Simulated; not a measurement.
# NaIO3, revPBE0: a self-consistent calculation at fixed positions

Program: an electronic-structure code (development build), plane waves with its own PAW datasets. The cell matches entry 1010597 of the Crystallography Open Database, at 1.048 times its volume per atom.

## Input

Lengths are in Å, energies in eV and positions fractional. Keys for the starting density, mixing and convergence are left out.

```yaml
crystal:
  lattice:
    - [2.92031562, 3.23520182, 0.0]
    - [2.92031562, -3.23520182, 0.0]
    - [0.0, 0.0, -4.11383592]
  atoms:
    - { symbol: Na, position: [0.0, 0.0, 0.0] }
    - { symbol: I, position: [0.5, 0.5, 0.5] }
    - { symbol: O, position: [0.0, 0.0, 0.5] }
    - { symbol: O, position: [0.5, 0.0, 0.0] }
    - { symbol: O, position: [0.0, 0.5, 0.0] }
kpoints:
  mp_grid: { grid: [3, 3, 3], shift: [0, 0, 0] }
magnetization:
  spin_polarized: false
scf:
  occupations: { method: cold, width: 0.0103 }
hamiltonian:
  pseudopotentials: { kind: paw }
  xc: revpbe0
basis:
  ecutwfc: 420
```

## Result

The hybrid ran on the mesh above. Its free energy and density were then corrected to a 4×4×5 mesh, by adding the change that a revPBE run showed between the two meshes.

- Free energy: -10699.1198 eV per cell, -2139.8240 eV per atom (its zero depends on the PAW datasets)
- Valence electrons: 44
- k-points at the start of the run: 8
- Spin: not polarised

Electrons near each atom are the smooth valence density's integral over a sphere (radii in Å: Na 1.40, I 1.40, O 0.95). The spheres may overlap, only waves up to 11 Å⁻¹ are summed, and the values aren't ionic charges.

| Atom | Electrons |
|---|---|
| Na 1 | 9.09 |
| I 2 | 14.44 |
| O 3 | 5.31 |
| O 4 | 5.29 |
| O 5 | 5.29 |

Long-wave Fourier components of the smooth valence density, as the integral over the cell of the density times exp(-iG·r), in electrons:

| h k l | d, Å | Re | Im |
|---|---|---|---|
| 0 1 0 | 4.335 | 0.37 | 0.00 |
| 1 0 0 | 4.335 | 0.37 | 0.00 |
| 0 0 1 | 4.114 | 0.44 | 0.00 |
| 1 -1 0 | 3.235 | 12.8 | 0.00 |
| 0 1 1 | 2.984 | 12.2 | 0.00 |
| 0 1 -1 | 2.984 | 12.2 | 0.00 |
| 1 0 1 | 2.984 | 12.2 | 0.00 |
| 1 0 -1 | 2.984 | 12.2 | 0.00 |
| 1 1 0 | 2.920 | 12.1 | 0.00 |
| 1 -1 1 | 2.543 | -13.7 | 0.00 |
| 1 -1 -1 | 2.543 | -13.7 | 0.00 |
| 1 1 1 | 2.381 | -12.8 | 0.00 |
| 1 1 -1 | 2.381 | -12.8 | 0.00 |
| 0 2 0 | 2.168 | 22.6 | 0.00 |

This state isn't known to be the ground state.
